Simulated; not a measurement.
# Sb4Pr2Pd2, a composed functional: a self-consistent calculation at fixed positions

Program: an electronic-structure code (development build), plane waves with its own PAW datasets. The cell matches entry 1526712 of the Crystallography Open Database, at 1.027 times its volume per atom.

## Input

Lengths are in Å, energies in eV and positions fractional. Keys for the starting density, mixing and convergence are left out.

```yaml
crystal:
  lattice:
    - [4.51570124, 0.0, 0.0]
    - [0.0, 4.51570124, 0.0]
    - [0.0, 0.0, 9.9055068]
  atoms:
    - { symbol: Sb, position: [0.75, 0.25, 0.5] }
    - { symbol: Sb, position: [0.25, 0.75, 0.5] }
    - { symbol: Sb, position: [0.25, 0.25, 0.6564] }
    - { symbol: Sb, position: [0.75, 0.75, 0.3436] }
    - { symbol: Pr, position: [0.25, 0.25, 0.2622] }
    - { symbol: Pr, position: [0.75, 0.75, 0.7378] }
    - { symbol: Pd, position: [0.75, 0.25, 0.0] }
    - { symbol: Pd, position: [0.25, 0.75, 0.0] }
kpoints:
  mp_grid: { grid: [4, 4, 2], shift: [0.0, 0.0, 0.0] }
magnetization:
  spin_polarized: false
scf:
  occupations: { method: fermi_dirac }
  lower_state_search: "off"
hamiltonian:
  pseudopotentials: { kind: paw }
  xc:
    exchange: { pbe: { weight: 1.0, kappa: 0.914, mu: 0.1007 } }
    correlation: pbe
basis:
  ecutwfc: 420
```

## Result

- Free energy: -52875.7532 eV per cell, -6609.4691 eV per atom (its zero depends on the PAW datasets)
- Energy extrapolated to zero smearing: -52875.3132 eV per cell
- Valence electrons: 122
- k-points at the start of the run: 12
- Spin: not polarised

Electrons near each atom are the smooth valence density's integral over a sphere (radii in Å: Sb 1.40, Pr 1.40, Pd 1.40). The spheres may overlap, only waves up to 11 Å⁻¹ are summed, and the values aren't ionic charges.

| Atom | Electrons |
|---|---|
| Sb 1 | 13.47 |
| Sb 2 | 13.47 |
| Sb 3 | 13.35 |
| Sb 4 | 13.35 |
| Pr 5 | 10.42 |
| Pr 6 | 10.42 |
| Pd 7 | 16.90 |
| Pd 8 | 16.90 |

Long-wave Fourier components of the smooth valence density, as its integral over the cell times exp(-iG·r), in electrons:

| h k l | d, Å | Re | Im |
|---|---|---|---|
| 0 0 1 | 9.905 | -11.2 | 0.00 |
| 0 0 2 | 4.953 | 27.3 | 0.00 |
| 0 1 1 | 4.109 | 2.45 | 0.00 |
| 0 1 -1 | 4.109 | -2.45 | 0.00 |
| 1 0 1 | 4.109 | 2.45 | 0.00 |
| 1 0 -1 | 4.109 | -2.45 | 0.00 |
| 0 1 2 | 3.337 | -15.5 | 0.00 |
| 0 1 -2 | 3.337 | 15.5 | 0.00 |
| 1 0 2 | 3.337 | -15.5 | 0.00 |
| 1 0 -2 | 3.337 | 15.5 | 0.00 |
| 0 0 3 | 3.302 | 27.7 | 0.00 |
| 1 1 0 | 3.193 | 12.2 | 0.00 |
| 1 -1 0 | 3.193 | -12.2 | 0.00 |
| 1 1 1 | 3.039 | 16.4 | 0.00 |

This state isn't known to be the ground state.
